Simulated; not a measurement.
# NiCr2Te4, a composed functional: a self-consistent calculation at fixed positions

Program: an electronic-structure code (development build), plane waves with its own PAW datasets. The cell is a known structure type with other elements put in, at an estimated volume. It was generated, and needn't be a real material.

## Input

Lengths are in Å, energies in eV and positions fractional. Keys for the starting density, mixing and convergence are left out.

```yaml
crystal:
  lattice:
    - [0.0, 3.824881, 0.0]
    - [6.643214, 0.0, 0.0]
    - [-3.207453, 1.91244, -6.22836]
  atoms:
    - { symbol: Ni, position: [0.5, 0.5, 0.0] }
    - { symbol: Cr, position: [0.242, 0.7673, 0.516] }
    - { symbol: Cr, position: [0.758, 0.2327, 0.484] }
    - { symbol: Te, position: [0.87, 0.478, 0.26] }
    - { symbol: Te, position: [0.13, 0.522, 0.74] }
    - { symbol: Te, position: [0.381, 0.942, 0.238] }
    - { symbol: Te, position: [0.619, 0.058, 0.762] }
kpoints:
  mp_grid: { grid: [5, 3, 3], shift: [0.5, 0.5, 0.0] }
magnetization:
  spin_polarized: false
scf:
  occupations: { method: fermi_dirac }
  lower_state_search: "off"
hamiltonian:
  pseudopotentials: { kind: paw }
  xc: { exchange: { b88: 0.44, rpbe: 0.56 }, correlation: lyp }
basis:
  ecutwfc: 420
```

## Result

- Free energy: -40573.4274 eV per cell, -5796.2039 eV per atom (its zero depends on the PAW datasets)
- Energy extrapolated to zero smearing: -40573.2042 eV per cell
- Valence electrons: 110
- k-points at the start of the run: 23
- Spin: not polarised

Electrons near each atom are the smooth valence density's integral over a sphere (radii in Å: Ni 1.38, Cr 1.40, Te 1.40). The spheres may overlap, only waves up to 11 Å⁻¹ are summed, and the values aren't ionic charges.

| Atom | Electrons |
|---|---|
| Ni 1 | 17.59 |
| Cr 2 | 13.31 |
| Cr 3 | 13.31 |
| Te 4 | 14.21 |
| Te 5 | 14.21 |
| Te 6 | 14.20 |
| Te 7 | 14.20 |

Long-wave Fourier components of the smooth valence density, as its integral over the cell times exp(-iG·r), in electrons:

| h k l | d, Å | Re | Im |
|---|---|---|---|
| 0 0 1 | 6.228 | -7.94 | 0.00 |
| 0 1 0 | 5.906 | -15.4 | 0.00 |
| 0 1 -1 | 5.817 | -19.0 | 0.00 |
| 1 0 0 | 3.656 | -14.8 | 0.00 |
| 1 0 1 | 3.656 | -14.8 | 0.00 |
| 0 1 1 | 3.550 | -11.5 | 0.00 |
| 0 1 -2 | 3.492 | -16.7 | 0.00 |
| 0 2 -1 | 3.321 | 14.9 | 0.00 |
| 1 1 0 | 3.315 | 13.4 | 0.00 |
| 1 -1 1 | 3.315 | 13.4 | 0.00 |
| 0 0 2 | 3.114 | -5.68 | 0.00 |
| 0 2 0 | 2.953 | 27.1 | 0.00 |
| 1 1 1 | 2.937 | -36.2 | 0.00 |
| 1 -1 0 | 2.937 | -36.2 | 0.00 |

This state isn't known to be the ground state.
